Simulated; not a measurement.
# O4Co2, r2SCAN: a self-consistent calculation at fixed positions

Program: an electronic-structure code (development build), plane waves with its own PAW datasets. The cell is a known structure type with other elements put in, then strained and with its atoms displaced. It was generated, and needn't be a real material.

## Input

Lengths are in Å, energies in eV and positions fractional. Keys for the starting density, mixing and convergence are left out.

```yaml
crystal:
  lattice:
    - [4.403849, 0.007536, 0.013357]
    - [0.007536, 4.36257, 0.015864]
    - [0.009446, 0.01122, 3.073045]
  atoms:
    - { symbol: O, position: [0.287011, 0.265273, 0.030875] }
    - { symbol: O, position: [0.168441, 0.752005, 0.572951] }
    - { symbol: O, position: [0.689959, 0.726031, 0.065858] }
    - { symbol: O, position: [0.813138, 0.235172, 0.482532] }
    - { symbol: Co, position: [0.98677, 0.006361, 0.04129] }
    - { symbol: Co, position: [0.502196, 0.499673, 0.507909] }
kpoints:
  mp_grid: { grid: [4, 4, 6], shift: [0.5, 0.0, 0.5] }
magnetization:
  spin_polarized: false
scf:
  occupations: { method: fermi_dirac }
  lower_state_search: "off"
hamiltonian:
  pseudopotentials: { kind: paw }
  xc: r2scan
basis:
  ecutwfc: 500
```

## Result

- Free energy: -12531.5453 eV per cell, -2088.5909 eV per atom (its zero depends on the PAW datasets)
- Energy extrapolated to zero smearing: -12531.4353 eV per cell
- Valence electrons: 58
- k-points at the start of the run: 48
- Spin: not polarised

Electrons near each atom are the smooth valence density's integral over a sphere (radii in Å: O 0.95, Co 1.39). The spheres may overlap, only waves up to 11 Å⁻¹ are summed, and the values aren't ionic charges.

| Atom | Electrons |
|---|---|
| O 1 | 5.61 |
| O 2 | 5.57 |
| O 3 | 5.62 |
| O 4 | 5.64 |
| Co 5 | 17.84 |
| Co 6 | 17.49 |

Long-wave Fourier components of the smooth valence density, as the integral over the cell of the density times exp(-iG·r), in electrons:

| h k l | d, Å | Re | Im |
|---|---|---|---|
| 1 0 0 | 4.404 | 1.41 | 1.41 |
| 0 1 0 | 4.362 | -0.74 | -0.60 |
| 1 1 0 | 3.104 | 25.1 | 0.37 |
| 1 -1 0 | 3.094 | 25.8 | 1.60 |
| 0 0 1 | 3.073 | -0.40 | -3.77 |
| 1 0 1 | 2.527 | 19.5 | -2.20 |
| 0 1 1 | 2.521 | 19.4 | -3.46 |
| 1 0 -1 | 2.513 | 13.8 | 1.82 |
| 0 1 -1 | 2.504 | 22.1 | 2.82 |
| 2 0 0 | 2.202 | 10.9 | 0.15 |
| 1 1 1 | 2.194 | -13.1 | 0.20 |
| 1 -1 -1 | 2.181 | 9.83 | 6.54 |
| 0 2 0 | 2.181 | 7.39 | -1.67 |
| 1 -1 1 | 2.179 | 12.7 | -3.45 |

This state isn't known to be the ground state. Spin polarisation was switched off, and a magnetic state may lie much lower.
